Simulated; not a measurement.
# Pb2Br2F2, PBE: a self-consistent calculation at fixed positions

Program: an electronic-structure code (development build), plane waves with its own PAW datasets. The cell matches entry 1010469 of the Crystallography Open Database, at 1.045 times its volume per atom.

## Input

Lengths are in Å, energies in eV and positions fractional. Keys for the starting density, mixing and convergence are left out.

```yaml
crystal:
  lattice:
    - [4.241367, 0.0, 0.0]
    - [0.0, 4.241367, 0.0]
    - [0.0, 0.0, 7.70143]
  atoms:
    - { symbol: Pb, position: [0.0, 0.5, 0.195] }
    - { symbol: Pb, position: [0.5, 0.0, 0.805] }
    - { symbol: Br, position: [0.0, 0.5, 0.65] }
    - { symbol: Br, position: [0.5, 0.0, 0.35] }
    - { symbol: F, position: [0.5, 0.5, 0.0] }
    - { symbol: F, position: [0.0, 0.0, 0.0] }
kpoints:
  mp_grid: { grid: [4, 4, 3], shift: [0.5, 0.5, 0.5] }
magnetization:
  spin_polarized: false
scf:
  occupations: { method: fermi_dirac, width: 0.0438 }
  lower_state_search: "off"
hamiltonian:
  pseudopotentials: { kind: paw }
  xc: pbe
basis:
  ecutwfc: 420
```

## Result

- Free energy: -31000.3238 eV per cell, -5166.7206 eV per atom (its zero depends on the PAW datasets)
- Energy extrapolated to zero smearing: -31000.3238 eV per cell
- Valence electrons: 56
- k-points at the start of the run: 6
- Spin: not polarised

Electrons near each atom are the smooth valence density's integral over a sphere (radii in Å: Pb 1.40, Br 1.40, F 0.96). The spheres may overlap, only waves up to 11 Å⁻¹ are summed, and the values aren't ionic charges.

| Atom | Electrons |
|---|---|
| Pb 1 | 11.71 |
| Pb 2 | 11.71 |
| Br 3 | 6.06 |
| Br 4 | 6.06 |
| F 5 | 6.66 |
| F 6 | 6.66 |

Long-wave Fourier components of the smooth valence density, as its integral over the cell times exp(-iG·r), in electrons:

| h k l | d, Å | Re | Im |
|---|---|---|---|
| 0 0 1 | 7.701 | 14.7 | 0.00 |
| 0 0 2 | 3.851 | -4.49 | 0.00 |
| 0 1 1 | 3.715 | 0.00 | 10.3 |
| 0 1 -1 | 3.715 | 0.00 | -10.3 |
| 1 0 1 | 3.715 | 0.00 | -10.3 |
| 1 0 -1 | 3.715 | 0.00 | 10.3 |
| 1 1 0 | 2.999 | -9.58 | 0.00 |
| 1 -1 0 | 2.999 | -9.58 | 0.00 |
| 0 1 2 | 2.851 | 0.00 | 13.9 |
| 0 1 -2 | 2.851 | 0.00 | -13.9 |
| 1 0 2 | 2.851 | 0.00 | -13.9 |
| 1 0 -2 | 2.851 | 0.00 | 13.9 |
| 1 1 1 | 2.795 | 8.82 | 0.00 |
| 1 1 -1 | 2.795 | 8.82 | 0.00 |

This state isn't known to be the ground state.
